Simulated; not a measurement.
# Ge6Ni6Mg, PBE: a self-consistent calculation at fixed positions

Program: an electronic-structure code (development build), plane waves with its own PAW datasets. The cell is disordered. It was generated, and needn't be a real material.

## Input

Lengths are in Å, energies in eV and positions fractional. Keys for the starting density, mixing and convergence are left out.

```yaml
crystal:
  lattice:
    - [5.96474, -0.635368, -0.028486]
    - [0.245725, 6.098455, 2.228574]
    - [-0.728341, 0.162402, 5.048104]
  atoms:
    - { symbol: Ge, position: [0.57986, 0.676142, 0.697679] }
    - { symbol: Ge, position: [0.763582, 0.418696, 0.562004] }
    - { symbol: Ni, position: [0.573604, 0.993295, 0.978382] }
    - { symbol: Ni, position: [0.355678, 0.661106, 0.214209] }
    - { symbol: Ni, position: [0.944974, 0.700809, 0.081065] }
    - { symbol: Ni, position: [0.147876, 0.5009, 0.802308] }
    - { symbol: Ni, position: [0.908237, 0.292669, 0.164055] }
    - { symbol: Ni, position: [0.292926, 0.006292, 0.285318] }
    - { symbol: Ge, position: [0.379462, 0.28275, 0.550268] }
    - { symbol: Ge, position: [0.951682, 0.830429, 0.473475] }
    - { symbol: Mg, position: [0.041647, 0.103458, 0.796502] }
    - { symbol: Ge, position: [0.502367, 0.346972, 0.084421] }
    - { symbol: Ge, position: [0.669896, 0.063064, 0.507164] }
kpoints:
  mp_grid: { grid: [3, 3, 4], shift: [0.0, 0.5, 0.0] }
magnetization:
  spin_polarized: false
scf:
  occupations: { method: fermi_dirac }
  lower_state_search: "off"
hamiltonian:
  pseudopotentials: { kind: paw }
  xc: pbe
basis:
  ecutwfc: 420
```

## Result

- Free energy: -62727.2233 eV per cell, -4825.1710 eV per atom (its zero depends on the PAW datasets)
- Energy extrapolated to zero smearing: -62727.0901 eV per cell
- Valence electrons: 202
- k-points at the start of the run: 19
- Spin: not polarised

Electrons near each atom are the smooth valence density's integral over a sphere (radii in Å: Ge 1.40, Ni 1.38, Mg 1.40). The spheres may overlap, only waves up to 11 Å⁻¹ are summed, and the values aren't ionic charges.

| Atom | Electrons |
|---|---|
| Ge 1 | 13.18 |
| Ge 2 | 13.29 |
| Ni 3 | 17.60 |
| Ni 4 | 17.63 |
| Ni 5 | 17.52 |
| Ni 6 | 17.63 |
| Ni 7 | 17.62 |
| Ni 8 | 17.81 |
| Ge 9 | 13.39 |
| Ge 10 | 13.15 |
| Mg 11 | 9.31 |
| Ge 12 | 13.44 |
| Ge 13 | 13.68 |

Long-wave Fourier components of the smooth valence density, as its integral over the cell times exp(-iG·r), in electrons:

| h k l | d, Å | Re | Im |
|---|---|---|---|
| 0 1 0 | 6.052 | -3.20 | -2.63 |
| 1 0 0 | 5.930 | -6.89 | 2.01 |
| 0 0 1 | 4.709 | 6.51 | -15.3 |
| 0 1 1 | 4.603 | -3.61 | -7.75 |
| 1 -1 0 | 4.256 | -17.4 | -2.37 |
| 1 1 0 | 4.215 | -6.44 | 13.0 |
| 1 0 -1 | 3.960 | 15.2 | -7.54 |
| 1 -1 -1 | 3.913 | 1.80 | -3.07 |
| 1 0 1 | 3.465 | -5.24 | -3.90 |
| 1 1 1 | 3.411 | -21.2 | -14.5 |
| 0 1 -1 | 3.201 | -10.8 | 18.6 |
| 0 2 1 | 3.102 | 4.36 | 12.4 |
| 0 2 0 | 3.026 | 2.62 | -5.31 |
| 2 0 0 | 2.965 | 20.0 | 14.0 |

This state isn't known to be the ground state.
